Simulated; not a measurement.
# Cd6P4Cu, a composed functional: a self-consistent calculation at fixed positions

Program: an electronic-structure code (development build), plane waves with its own PAW datasets. The cell is a crystal's, with a point defect. It was generated, and needn't be a real material.

## Input

Lengths are in Å, energies in eV and positions fractional. Keys for the starting density, mixing and convergence are left out.

```yaml
crystal:
  lattice:
    - [6.304794, 0.06484, -0.054604]
    - [0.06484, 5.962414, -0.081445]
    - [-0.054604, -0.081445, 5.991279]
  atoms:
    - { symbol: Cd, position: [0.024295, 0.509852, 0.485548] }
    - { symbol: Cd, position: [0.955135, 0.502427, 0.019133] }
    - { symbol: Cd, position: [0.505531, 0.924429, 0.501883] }
    - { symbol: Cd, position: [0.969786, 9.1e-05, 0.432572] }
    - { symbol: Cd, position: [0.534527, 0.040737, 0.954899] }
    - { symbol: Cd, position: [0.501196, 0.508518, 0.974692] }
    - { symbol: P, position: [0.24103, 0.204681, 0.262151] }
    - { symbol: P, position: [0.254392, 0.752919, 0.687892] }
    - { symbol: P, position: [0.738428, 0.781607, 0.201419] }
    - { symbol: P, position: [0.749297, 0.266179, 0.70713] }
    - { symbol: Cu, position: [0.554738, 0.403313, 0.474981] }
kpoints:
  mp_grid: { grid: [3, 3, 3], shift: [0.0, 0.5, 0.5] }
magnetization:
  spin_polarized: false
scf:
  occupations: { method: fermi_dirac }
  lower_state_search: "off"
hamiltonian:
  pseudopotentials: { kind: paw }
  xc: { exchange: r2scan, correlation: pbe }
basis:
  ecutwfc: 500
```

## Result

- Free energy: -59271.5064 eV per cell, -5388.3188 eV per atom (its zero depends on the PAW datasets)
- Energy extrapolated to zero smearing: -59271.4517 eV per cell
- Valence electrons: 159
- k-points at the start of the run: 14
- Spin: not polarised

Electrons near each atom are the smooth valence density's integral over a sphere (radii in Å: Cd 1.40, P 1.39, Cu 1.40). The spheres may overlap, only waves up to 11 Å⁻¹ are summed, and the values aren't ionic charges.

| Atom | Electrons |
|---|---|
| Cd 1 | 18.89 |
| Cd 2 | 18.80 |
| Cd 3 | 19.04 |
| Cd 4 | 18.97 |
| Cd 5 | 18.88 |
| Cd 6 | 18.80 |
| P 7 | 4.59 |
| P 8 | 4.80 |
| P 9 | 4.92 |
| P 10 | 5.06 |
| Cu 11 | 18.68 |

Long-wave Fourier components of the smooth valence density, as its integral over the cell times exp(-iG·r), in electrons:

| h k l | d, Å | Re | Im |
|---|---|---|---|
| 1 0 0 | 6.303 | -17.7 | 16.2 |
| 0 0 1 | 5.989 | -18.4 | -6.02 |
| 0 1 0 | 5.960 | -15.3 | -4.03 |
| 1 0 -1 | 4.380 | -15.9 | 17.8 |
| 1 1 0 | 4.376 | -12.2 | 4.90 |
| 1 0 1 | 4.304 | -13.3 | -11.5 |
| 1 -1 0 | 4.286 | -20.2 | -5.87 |
| 0 1 -1 | 4.283 | -15.9 | -0.28 |
| 0 1 1 | 4.169 | -16.5 | -1.85 |
| 1 1 -1 | 3.588 | -14.5 | -4.16 |
| 1 -1 1 | 3.498 | -6.94 | -17.9 |
| 1 1 1 | 3.481 | -14.8 | 1.00 |
| 1 -1 -1 | 3.473 | -5.08 | 12.8 |
| 2 0 0 | 3.151 | 81.5 | -8.58 |

This state isn't known to be the ground state.
